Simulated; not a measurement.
# Cu3SbS4, PBEsol with spin-orbit coupling: a self-consistent calculation at fixed positions

Program: an electronic-structure code (development build), plane waves with its own PAW datasets. The cell is a known structure type with other elements put in, then strained and with its atoms displaced. It was generated, and needn't be a real material.

## Input

Lengths are in Å, energies in eV and positions fractional. Keys for the starting density, mixing and convergence are left out.

```yaml
crystal:
  lattice:
    - [-0.016256, 5.204683, -0.012131]
    - [5.449886, -0.016256, 0.090421]
    - [2.626728, 2.606299, -5.529126]
  atoms:
    - { symbol: Cu, position: [0.515188, 0.509645, 0.999805], spin: 1, spin_axis: [0.39481, 0.39174, -0.83106] }
    - { symbol: Sb, position: [0.963206, 0.966178, 0.007117] }
    - { symbol: S, position: [0.648748, 0.578529, 0.275848] }
    - { symbol: S, position: [0.37365, 0.855474, 0.729008] }
    - { symbol: S, position: [0.075372, 0.12363, 0.270571] }
    - { symbol: S, position: [0.864753, 0.396267, 0.757111] }
    - { symbol: Cu, position: [0.787832, 0.256712, 0.502843], spin: 1, spin_axis: [0.39481, 0.39174, -0.83106] }
    - { symbol: Cu, position: [0.271529, 0.713503, 0.50279], spin: 1, spin_axis: [0.39481, 0.39174, -0.83106] }
kpoints:
  mp_grid: { grid: [4, 4, 3], shift: [0.0, 0.0, 0.5] }
magnetization:
  noncollinear: true
  spin_orbit: true
scf:
  occupations: { method: fermi_dirac }
hamiltonian:
  pseudopotentials: { kind: paw_fr }
  xc: pbesol
basis:
  ecutwfc: 420
```

## Result

- Free energy: -29718.2159 eV per cell, -3714.7770 eV per atom (its zero depends on the PAW datasets)
- Energy extrapolated to zero smearing: -29718.1911 eV per cell
- Valence electrons: 96
- k-points at the start of the run: 48
- Spin: spinor wavefunctions, with every site's spin moment under 0.01 μB

Electrons near each atom are the smooth valence density's integral over a sphere (radii in Å: Cu 1.40, Sb 1.40, S 1.32). The spheres may overlap, only waves up to 11 Å⁻¹ are summed, and the values aren't ionic charges.

| Atom | Electrons |
|---|---|
| Cu 1 | 18.63 |
| Sb 2 | 13.20 |
| S 3 | 5.59 |
| S 4 | 5.39 |
| S 5 | 5.47 |
| S 6 | 5.47 |
| Cu 7 | 19.04 |
| Cu 8 | 18.76 |

Long-wave Fourier components of the smooth valence density, as its integral over the cell times exp(-iG·r), in electrons:

| h k l | d, Å | Re | Im |
|---|---|---|---|
| 0 0 1 | 5.566 | -6.80 | 0.14 |
| 0 1 0 | 4.958 | -11.5 | 2.87 |
| 0 1 1 | 4.831 | -2.90 | 2.64 |
| 1 0 1 | 4.723 | -5.37 | 2.87 |
| 1 0 0 | 4.707 | -2.69 | 5.54 |
| 1 -1 0 | 3.775 | -4.67 | 7.64 |
| 1 1 1 | 3.752 | -5.97 | 4.91 |
| 1 -1 1 | 3.162 | 51.7 | -20.2 |
| 1 1 0 | 3.139 | 53.3 | -12.1 |
| 0 1 -1 | 3.115 | -1.22 | 3.39 |
| 1 -1 -1 | 3.087 | 51.6 | 2.79 |
| 1 1 2 | 3.083 | 51.3 | 7.71 |
| 1 0 2 | 3.028 | -6.14 | 2.01 |
| 0 1 2 | 3.021 | -8.17 | 1.04 |

This state isn't known to be the ground state.
